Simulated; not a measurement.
# La2O2S, a composed functional: a self-consistent calculation at fixed positions

Program: an electronic-structure code (development build), plane waves with its own PAW datasets. The cell is a known structure type with other elements put in, then strained and with its atoms displaced. It was generated, and needn't be a real material.

## Input

Lengths are in Å, energies in eV and positions fractional. Keys for the starting density, mixing and convergence are left out.

```yaml
crystal:
  lattice:
    - [1.992175, 3.461627, 0.007489]
    - [-2.003078, 3.467922, 0.002662]
    - [0.00845, 0.010259, 7.004143]
  atoms:
    - { symbol: La, position: [0.326424, 0.332418, 0.286257] }
    - { symbol: La, position: [0.661018, 0.664634, 0.710608] }
    - { symbol: O, position: [0.339238, 0.342192, 0.616785] }
    - { symbol: O, position: [0.664034, 0.672411, 0.382392] }
    - { symbol: S, position: [0.004543, 0.983307, 0.999668] }
kpoints:
  mp_grid: { grid: [3, 3, 2], shift: [0, 0, 0] }
magnetization:
  spin_polarized: false
scf:
  occupations: { method: fermi_dirac }
hamiltonian:
  pseudopotentials: { kind: paw }
  xc:
    exchange: pbe
    correlation: pbe
    exx: { coeff: 0.372, omega: 0.243 }
basis:
  ecutwfc: 420
```

## Result

The hybrid ran on the mesh above. Its free energy and density were then corrected to a 5×5×3 mesh, by adding the change that a PBE run showed between the two meshes.

- Free energy: -14562.1166 eV per cell, -2912.4233 eV per atom (its zero depends on the PAW datasets)
- Valence electrons: 40
- k-points at the start of the run: 10
- Spin: not polarised

Electrons near each atom are the smooth valence density's integral over a sphere (radii in Å: La 1.40, O 0.95, S 1.32). The spheres may overlap, only waves up to 11 Å⁻¹ are summed, and the values aren't ionic charges.

| Atom | Electrons |
|---|---|
| La 1 | 8.21 |
| La 2 | 8.22 |
| O 3 | 5.78 |
| O 4 | 5.78 |
| S 5 | 5.42 |

Long-wave Fourier components of the smooth valence density, as the integral over the cell of the density times exp(-iG·r), in electrons:

| h k l | d, Å | Re | Im |
|---|---|---|---|
| 0 0 1 | 7.004 | -7.38 | -0.05 |
| 0 0 2 | 3.502 | -4.54 | -0.16 |
| 0 1 0 | 3.466 | -6.85 | 0.56 |
| 1 1 0 | 3.465 | -6.40 | 0.29 |
| 1 0 0 | 3.456 | -6.90 | -0.23 |
| 1 1 1 | 3.109 | 8.77 | 0.82 |
| 0 1 -1 | 3.107 | 9.19 | 0.39 |
| 0 1 1 | 3.106 | 5.82 | -0.20 |
| 1 0 1 | 3.104 | 5.85 | -0.46 |
| 1 1 -1 | 3.102 | 5.67 | -0.55 |
| 1 0 -1 | 3.095 | 9.32 | 0.17 |
| 1 1 2 | 2.467 | 8.51 | -0.18 |
| 1 0 2 | 2.464 | -0.83 | 0.26 |
| 0 1 -2 | 2.464 | 8.31 | -0.16 |

This state isn't known to be the ground state.
